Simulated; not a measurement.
# Ni2Ir4, PBE with spin-orbit coupling: a self-consistent calculation at fixed positions

Program: an electronic-structure code (development build), plane waves with its own PAW datasets. The cell is a known structure type with other elements put in, at an estimated volume. It was generated, and needn't be a real material.

## Input

Lengths are in Å, energies in eV and positions fractional. Keys for the starting density, mixing and convergence are left out.

```yaml
crystal:
  lattice:
    - [4.96984042, 0.0, 0.0]
    - [0.0, 4.96984042, 0.0]
    - [0.0, 0.0, 3.47556736]
  atoms:
    - { symbol: Ni, position: [0.0, 0.0, 0.0], spin: 2, spin_axis: [0.0, 0.0, 1.0] }
    - { symbol: Ni, position: [0.5, 0.5, 0.5], spin: 2, spin_axis: [0.0, 0.0, 1.0] }
    - { symbol: Ir, position: [0.3077, 0.3077, 0.0], spin: 1, spin_axis: [0.0, 0.0, 1.0] }
    - { symbol: Ir, position: [0.1923, 0.8077, 0.5], spin: 1, spin_axis: [0.0, 0.0, 1.0] }
    - { symbol: Ir, position: [0.6923, 0.6923, 0.0], spin: 1, spin_axis: [0.0, 0.0, 1.0] }
    - { symbol: Ir, position: [0.8077, 0.1923, 0.5], spin: 1, spin_axis: [0.0, 0.0, 1.0] }
kpoints:
  mp_grid: { grid: [4, 4, 5], shift: [0.0, 0.0, 0.0] }
magnetization:
  noncollinear: true
  spin_orbit: true
scf:
  occupations: { method: fermi_dirac }
hamiltonian:
  pseudopotentials: { kind: paw_fr }
  xc: pbe
basis:
  ecutwfc: 420
```

## Result

- Free energy: -59538.1633 eV per cell, -9923.0272 eV per atom (its zero depends on the PAW datasets)
- Energy extrapolated to zero smearing: -59538.0271 eV per cell
- Valence electrons: 104
- k-points at the start of the run: 18
- Spin: spinor wavefunctions, with every site's spin moment under 0.01 μB

Electrons near each atom are the smooth valence density's integral over a sphere (radii in Å: Ni 1.38, Ir 1.40). The spheres may overlap, only waves up to 11 Å⁻¹ are summed, and the values aren't ionic charges.

| Atom | Electrons |
|---|---|
| Ni 1 | 19.84 |
| Ni 2 | 19.84 |
| Ir 3 | 16.22 |
| Ir 4 | 16.22 |
| Ir 5 | 16.22 |
| Ir 6 | 16.22 |

Long-wave Fourier components of the smooth valence density, as its integral over the cell times exp(-iG·r), in electrons:

| h k l | d, Å | Re | Im |
|---|---|---|---|
| 1 1 0 | 3.514 | 34.7 | 0.00 |
| 1 -1 0 | 3.514 | 34.7 | 0.00 |
| 0 1 1 | 2.848 | 13.1 | 0.00 |
| 0 1 -1 | 2.848 | 13.1 | 0.00 |
| 1 0 1 | 2.848 | 13.1 | 0.00 |
| 1 0 -1 | 2.848 | 13.1 | 0.00 |
| 0 2 0 | 2.485 | 0.68 | 0.00 |
| 2 0 0 | 2.485 | 0.68 | 0.00 |
| 1 1 1 | 2.471 | -27.7 | 0.00 |
| 1 1 -1 | 2.471 | -27.7 | 0.00 |
| 1 -1 1 | 2.471 | 27.7 | 0.00 |
| 1 -1 -1 | 2.471 | 27.7 | 0.00 |
| 1 2 0 | 2.223 | 16.9 | 0.00 |
| 1 -2 0 | 2.223 | -16.9 | 0.00 |

This state isn't known to be the ground state.
